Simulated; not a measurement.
# Sb2Se4, r2SCAN: a self-consistent calculation at fixed positions

Program: an electronic-structure code (development build), plane waves with its own PAW datasets. The cell is a known structure type with other elements put in, at an estimated volume. It was generated, and needn't be a real material.

## Input

Lengths are in Å, energies in eV and positions fractional. Keys for the starting density, mixing and convergence are left out.

```yaml
crystal:
  lattice:
    - [0.0, 5.724509, 0.0]
    - [5.724509, 0.0, 0.0]
    - [2.862255, 2.862255, -5.164667]
  atoms:
    - { symbol: Sb, position: [0.5, 0.5, 0.0] }
    - { symbol: Se, position: [0.3882, 0.8944, 0.7436] }
    - { symbol: Se, position: [0.1056, 0.1318, 0.2564] }
    - { symbol: Se, position: [0.8682, 0.362, 0.7436] }
    - { symbol: Se, position: [0.638, 0.6118, 0.2564] }
    - { symbol: Sb, position: [0.25, 0.75, 0.5] }
kpoints:
  mp_grid: { grid: [4, 4, 4], shift: [0.0, 0.0, 0.5] }
magnetization:
  spin_polarized: false
scf:
  occupations: { method: fermi_dirac }
  lower_state_search: "off"
hamiltonian:
  pseudopotentials: { kind: paw }
  xc: r2scan
basis:
  ecutwfc: 500
```

## Result

- Free energy: -34908.8760 eV per cell, -5818.1460 eV per atom (its zero depends on the PAW datasets)
- Energy extrapolated to zero smearing: -34908.7895 eV per cell
- Valence electrons: 94
- k-points at the start of the run: 12
- Spin: not polarised

Electrons near each atom are the smooth valence density's integral over a sphere (radii in Å: Sb 1.40, Se 1.40). The spheres may overlap, only waves up to 11 Å⁻¹ are summed, and the values aren't ionic charges.

| Atom | Electrons |
|---|---|
| Sb 1 | 13.33 |
| Se 2 | 15.14 |
| Se 3 | 15.14 |
| Se 4 | 15.14 |
| Se 5 | 15.14 |
| Sb 6 | 13.32 |

Long-wave Fourier components of the smooth valence density, as its integral over the cell times exp(-iG·r), in electrons:

| h k l | d, Å | Re | Im |
|---|---|---|---|
| 0 0 1 | 5.165 | -2.21 | 0.00 |
| 0 1 0 | 5.007 | -11.1 | 8.59 |
| 0 1 1 | 5.007 | -11.1 | -8.59 |
| 1 0 0 | 5.007 | -11.1 | -8.59 |
| 1 0 1 | 5.007 | -11.1 | 8.59 |
| 1 1 1 | 4.048 | -0.37 | 0.00 |
| 1 -1 0 | 4.048 | -0.37 | 0.00 |
| 1 1 0 | 3.186 | 18.5 | -45.0 |
| 1 1 2 | 3.186 | 18.5 | 45.0 |
| 1 -1 1 | 3.186 | 18.5 | -45.0 |
| 1 -1 -1 | 3.186 | 18.5 | 45.0 |
| 0 1 2 | 2.950 | -9.14 | 10.9 |
| 1 0 2 | 2.950 | -9.14 | -10.9 |
| 0 1 -1 | 2.950 | -9.14 | -10.9 |

This state isn't known to be the ground state.
